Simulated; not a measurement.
# Zn4, HSE06: a self-consistent calculation at fixed positions

Program: an electronic-structure code (development build), plane waves with its own PAW datasets. The cell is strained, with displaced atoms. It was generated, and needn't be a real material.

## Input

Lengths are in Å, energies in eV and positions fractional. Keys for the starting density, mixing and convergence are left out.

```yaml
crystal:
  lattice:
    - [3.957777, 2.289269, -0.007413]
    - [-1.314269, 2.280626, -0.001017]
    - [-0.005948, -0.005618, 4.948655]
  atoms:
    - { symbol: Zn, position: [0.16904, 0.516617, 0.257268] }
    - { symbol: Zn, position: [0.683881, 0.01563, 0.250816] }
    - { symbol: Zn, position: [0.32571, 0.028465, 0.754443] }
    - { symbol: Zn, position: [0.839203, 0.510547, 0.776373] }
kpoints:
  mp_grid: { grid: [2, 4, 2], shift: [0, 0, 0] }
magnetization:
  spin_polarized: false
scf:
  occupations: { method: cold, width: 0.0117 }
hamiltonian:
  pseudopotentials: { kind: paw }
  xc: hse06
basis:
  ecutwfc: 420
```

## Result

The hybrid ran on the mesh above. Its free energy and density were then corrected to a 4×7×4 mesh, by adding the change that a PBE run showed between the two meshes.

- Free energy: -13275.6560 eV per cell, -3318.9140 eV per atom (its zero depends on the PAW datasets)
- Valence electrons: 48
- k-points at the start of the run: 12
- Spin: not polarised

Electrons near each atom are the smooth valence density's integral over a sphere (radii in Å: Zn 1.40). The spheres may overlap, only waves up to 11 Å⁻¹ are summed, and the values aren't ionic charges.

| Atom | Electrons |
|---|---|
| Zn 1 | 11.33 |
| Zn 2 | 11.33 |
| Zn 3 | 11.31 |
| Zn 4 | 11.35 |

Long-wave Fourier components of the smooth valence density, as its integral over the cell times exp(-iG·r), in electrons:

| h k l | d, Å | Re | Im |
|---|---|---|---|
| 0 0 1 | 4.949 | 1.47 | -0.14 |
| 1 0 0 | 4.572 | 1.59 | 0.00 |
| 1 0 -1 | 3.364 | -0.37 | 1.50 |
| 1 0 1 | 3.353 | 1.35 | 1.20 |
| 0 1 0 | 2.632 | -0.10 | -0.83 |
| 0 0 2 | 2.474 | -29.7 | 3.63 |
| 0 1 -1 | 2.325 | -1.55 | 0.03 |
| 0 1 1 | 2.323 | 0.16 | 0.00 |
| 2 0 0 | 2.286 | -15.7 | 0.89 |
| 1 1 0 | 2.283 | -13.4 | 1.88 |
| 1 -1 0 | 2.280 | -12.9 | -1.04 |
| 1 0 -2 | 2.179 | 0.17 | -0.99 |
| 1 0 2 | 2.173 | -1.94 | 1.56 |
| 2 0 -1 | 2.078 | 21.2 | 0.16 |

This state isn't known to be the ground state.
